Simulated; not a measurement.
# F4Ta4Rh4, BLYP +U: a self-consistent calculation at fixed positions

Program: an electronic-structure code (development build), plane waves with its own PAW datasets. The cell is a known structure type with other elements put in, then strained and with its atoms displaced. It was generated, and needn't be a real material.

## Input

Lengths are in Å, energies in eV and positions fractional. Keys for the starting density, mixing and convergence are left out.

```yaml
crystal:
  lattice:
    - [6.066642, -0.086859, -0.092556]
    - [-0.051125, 3.605841, -0.107239]
    - [-0.106106, -0.208869, 7.26655]
  atoms:
    - { symbol: F, position: [0.772485, 0.282785, 0.613167] }
    - { symbol: F, position: [0.75235, 0.748757, 0.133746] }
    - { symbol: F, position: [0.293116, 0.215886, 0.870849] }
    - { symbol: F, position: [0.234697, 0.755516, 0.37853] }
    - { symbol: Ta, position: [0.049841, 0.27806, 0.177401] }
    - { symbol: Ta, position: [0.445951, 0.683891, 0.678831] }
    - { symbol: Ta, position: [0.536029, 0.298758, 0.335805] }
    - { symbol: Ta, position: [0.969076, 0.738754, 0.805625] }
    - { symbol: Rh, position: [0.141439, 0.238752, 0.529455] }
    - { symbol: Rh, position: [0.348977, 0.793032, 0.075657] }
    - { symbol: Rh, position: [0.69929, 0.267361, 0.923658] }
    - { symbol: Rh, position: [0.824859, 0.744883, 0.440509] }
kpoints:
  mp_grid: { grid: [3, 5, 3], shift: [0.5, 0.0, 0.0] }
magnetization:
  spin_polarized: false
scf:
  occupations: { method: gaussian, width: 0.0611 }
  lower_state_search: "off"
hamiltonian:
  pseudopotentials: { kind: paw }
  xc: blyp
  hubbard:
    projectors: all-electron-ortho-atomic
    sites: [{ species: Ta, l: d, u_eff: 4.41 }]
basis:
  ecutwfc: 420
```

## Result

- Free energy: -68706.7467 eV per cell, -5725.5622 eV per atom (its zero depends on the PAW datasets)
- Energy extrapolated to zero smearing: -68706.7393 eV per cell
- Valence electrons: 148
- k-points at the start of the run: 23
- Spin: not polarised

Electrons near each atom are the smooth valence density's integral over a sphere (radii in Å: F 0.96, Ta 1.40, Rh 1.40). The spheres may overlap, only waves up to 11 Å⁻¹ are summed, and the values aren't ionic charges.

| Atom | Electrons |
|---|---|
| F 1 | 6.80 |
| F 2 | 6.74 |
| F 3 | 6.74 |
| F 4 | 6.80 |
| Ta 5 | 11.06 |
| Ta 6 | 11.07 |
| Ta 7 | 11.20 |
| Ta 8 | 11.08 |
| Rh 9 | 16.64 |
| Rh 10 | 16.44 |
| Rh 11 | 16.49 |
| Rh 12 | 16.67 |

Eigenvalues of the Hubbard occupation matrices (for one spin):

- Ta 5 5d: 0.17 0.20 0.32 0.49 0.57
- Ta 6 5d: 0.14 0.17 0.36 0.47 0.66
- Ta 7 5d: 0.16 0.20 0.34 0.44 0.66
- Ta 8 5d: 0.17 0.21 0.38 0.47 0.55

Long-wave Fourier components of the smooth valence density, as its integral over the cell times exp(-iG·r), in electrons:

| h k l | d, Å | Re | Im |
|---|---|---|---|
| 0 0 1 | 7.255 | -4.83 | -2.16 |
| 1 0 0 | 6.063 | 2.84 | 1.59 |
| 1 0 -1 | 4.725 | -8.24 | -0.24 |
| 1 0 1 | 4.582 | -15.7 | 0.63 |
| 0 0 2 | 3.627 | 15.4 | 3.67 |
| 0 1 0 | 3.600 | -4.96 | -0.31 |
| 0 1 -1 | 3.304 | -2.85 | 2.22 |
| 1 0 -2 | 3.156 | 13.2 | 1.39 |
| 0 1 1 | 3.151 | 11.9 | -1.42 |
| 1 -1 0 | 3.137 | 0.68 | -3.43 |
| 1 0 2 | 3.071 | -7.22 | 1.17 |
| 1 1 0 | 3.056 | 2.40 | -8.68 |
| 2 0 0 | 3.031 | -19.2 | 5.31 |
| 1 -1 1 | 2.917 | -17.2 | -3.83 |

This state isn't known to be the ground state.
